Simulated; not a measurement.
# Cd2In4Te8, a composed functional: a self-consistent calculation at fixed positions

Program: an electronic-structure code (development build), plane waves with its own PAW datasets. The cell is a slab in vacuum. It was generated, and needn't be a real material.

## Input

Lengths are in Å, energies in eV and positions fractional. Keys for the starting density, mixing and convergence are left out.

```yaml
crystal:
  lattice:
    - [6.389464, 0.0, 0.0]
    - [0.124452, 6.046636, 0.0]
    - [0.0, 0.0, 22.313834]
  atoms:
    - { symbol: Cd, position: [0.722422, 0.696722, 0.171862] }
    - { symbol: Cd, position: [0.246751, 0.22341, 0.452558] }
    - { symbol: In, position: [0.205238, 0.213405, 0.174536] }
    - { symbol: In, position: [0.730432, 0.735655, 0.455576] }
    - { symbol: In, position: [0.183787, 0.699733, 0.032648] }
    - { symbol: In, position: [0.708557, 0.224601, 0.317502] }
    - { symbol: Te, position: [0.94891, 0.964765, 0.106151] }
    - { symbol: Te, position: [0.473831, 0.501957, 0.387016] }
    - { symbol: Te, position: [0.446851, 0.945097, 0.242652] }
    - { symbol: Te, position: [0.98481, 0.4882, 0.532007] }
    - { symbol: Te, position: [0.443289, 0.443835, 0.101776] }
    - { symbol: Te, position: [0.975869, 0.982017, 0.379813] }
    - { symbol: Te, position: [0.981322, 0.470358, 0.255304] }
    - { symbol: Te, position: [0.504277, 0.997558, 0.530776] }
kpoints:
  mp_grid: { grid: [3, 3, 1], shift: [0.5, 0.0, 0.0] }
magnetization:
  spin_polarized: false
scf:
  occupations: { method: fermi_dirac }
  lower_state_search: "off"
hamiltonian:
  pseudopotentials: { kind: paw }
  xc: { exchange: { rpbe: 0.29, rpw86: 0.71 }, correlation: lda }
basis:
  ecutwfc: 420
```

## Result

- Free energy: -96082.6349 eV per cell, -6863.0454 eV per atom (its zero depends on the PAW datasets)
- Energy extrapolated to zero smearing: -96082.5159 eV per cell
- Valence electrons: 220
- k-points at the start of the run: 5
- Spin: not polarised

Electrons near each atom are the smooth valence density's integral over a sphere (radii in Å: Cd 1.40, In 1.40, Te 1.40). The spheres may overlap, only waves up to 11 Å⁻¹ are summed, and the values aren't ionic charges.

| Atom | Electrons |
|---|---|
| Cd 1 | 18.83 |
| Cd 2 | 18.82 |
| In 3 | 11.62 |
| In 4 | 11.58 |
| In 5 | 11.43 |
| In 6 | 11.59 |
| Te 7 | 14.27 |
| Te 8 | 14.27 |
| Te 9 | 14.20 |
| Te 10 | 14.04 |
| Te 11 | 14.25 |
| Te 12 | 14.25 |
| Te 13 | 14.22 |
| Te 14 | 14.08 |

Long-wave Fourier components of the smooth valence density, as its integral over the cell times exp(-iG·r), in electrons:

| h k l | d, Å | Re | Im |
|---|---|---|---|
| 0 0 1 | 22.314 | -38.1 | -118 |
| 0 0 2 | 11.157 | 20.6 | -15.7 |
| 0 0 3 | 7.438 | -47.2 | -28.0 |
| 1 0 0 | 6.388 | 1.47 | -1.21 |
| 1 0 1 | 6.141 | 13.8 | -5.97 |
| 1 0 -1 | 6.141 | -2.30 | -6.97 |
| 0 1 0 | 6.047 | -3.13 | 0.39 |
| 0 1 1 | 5.836 | -7.89 | 23.1 |
| 0 1 -1 | 5.836 | -3.76 | 21.3 |
| 0 0 4 | 5.579 | 3.07 | 7.49 |
| 1 0 2 | 5.544 | 0.75 | -23.4 |
| 1 0 -2 | 5.544 | 3.83 | -18.6 |
| 0 1 2 | 5.316 | 16.2 | 8.40 |
| 0 1 -2 | 5.316 | -19.9 | 0.49 |

This state isn't known to be the ground state.
